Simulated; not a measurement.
# O6Rb2C4B2, a composed functional: a self-consistent calculation at fixed positions

Program: an electronic-structure code (development build), plane waves with its own PAW datasets. The cell is a known structure type with other elements put in, at an estimated volume, with no exact symmetry. It was generated, and needn't be a real material.

## Input

Lengths are in Å, energies in eV and positions fractional. Keys for the starting density, mixing and convergence are left out.

```yaml
crystal:
  lattice:
    - [5.47659569, -0.16783485, -0.02219778]
    - [-0.15543758, 5.04575328, 0.00637459]
    - [-0.02008428, 0.00622721, 4.82684049]
  atoms:
    - { symbol: O, position: [0.256584, 0.963941, 0.64858] }
    - { symbol: O, position: [0.257908, 0.525044, 0.657476] }
    - { symbol: O, position: [0.742266, 0.044226, 0.351192] }
    - { symbol: O, position: [0.746154, 0.448877, 0.338097] }
    - { symbol: Rb, position: [0.742963, 0.755809, 0.888624] }
    - { symbol: Rb, position: [0.247946, 0.249696, 0.107257] }
    - { symbol: O, position: [0.250993, 0.747089, 0.034437] }
    - { symbol: O, position: [0.753045, 0.24872, 0.960766] }
    - { symbol: C, position: [0.48032, 0.751772, 0.359376] }
    - { symbol: C, position: [0.028899, 0.754343, 0.363866] }
    - { symbol: C, position: [0.978461, 0.256538, 0.641539] }
    - { symbol: C, position: [0.524497, 0.256591, 0.633314] }
    - { symbol: B, position: [0.260736, 0.751073, 0.78996] }
    - { symbol: B, position: [0.742363, 0.245202, 0.215573] }
kpoints:
  mp_grid: { grid: [4, 4, 4], shift: [0.0, 0.5, 0.0] }
magnetization:
  spin_polarized: false
scf:
  occupations: { method: fermi_dirac, width: 0.0258 }
  lower_state_search: "off"
hamiltonian:
  pseudopotentials: { kind: paw }
  xc: { exchange: { pbe: 0.35, slater: 0.65 }, correlation: pbe }
basis:
  ecutwfc: 420
```

## Result

- Free energy: -10918.4093 eV per cell, -779.8864 eV per atom (its zero depends on the PAW datasets)
- Energy extrapolated to zero smearing: -10918.3956 eV per cell
- Valence electrons: 76
- k-points at the start of the run: 32
- Spin: not polarised

Electrons near each atom are the smooth valence density's integral over a sphere (radii in Å: O 0.95, Rb 1.40, C 1.06, B 1.15). The spheres may overlap, only waves up to 11 Å⁻¹ are summed, and the values aren't ionic charges.

| Atom | Electrons |
|---|---|
| O 1 | 5.83 |
| O 2 | 5.80 |
| O 3 | 5.92 |
| O 4 | 5.94 |
| Rb 5 | 7.66 |
| Rb 6 | 7.67 |
| O 7 | 6.01 |
| O 8 | 5.95 |
| C 9 | 3.06 |
| C 10 | 3.04 |
| C 11 | 3.07 |
| C 12 | 3.07 |
| B 13 | 7.25 |
| B 14 | 7.99 |

Long-wave Fourier components of the smooth valence density, as its integral over the cell times exp(-iG·r), in electrons:

| h k l | d, Å | Re | Im |
|---|---|---|---|
| 1 0 0 | 5.469 | -1.30 | -0.01 |
| 0 1 0 | 5.039 | 0.12 | -1.12 |
| 0 0 1 | 4.827 | 1.27 | 0.12 |
| 1 -1 0 | 3.824 | -8.97 | 0.91 |
| 1 0 -1 | 3.633 | -8.91 | 0.05 |
| 1 0 1 | 3.604 | 9.67 | -0.17 |
| 1 1 0 | 3.597 | 8.94 | -0.06 |
| 0 1 1 | 3.489 | -3.76 | 0.40 |
| 0 1 -1 | 3.482 | 3.09 | 0.70 |
| 1 -1 -1 | 3.008 | 1.24 | -0.34 |
| 1 -1 1 | 2.987 | -0.37 | 1.38 |
| 1 1 -1 | 2.889 | -0.21 | 0.39 |
| 1 1 1 | 2.879 | -0.12 | -0.98 |
| 2 0 0 | 2.734 | -27.2 | -0.28 |

This state isn't known to be the ground state.
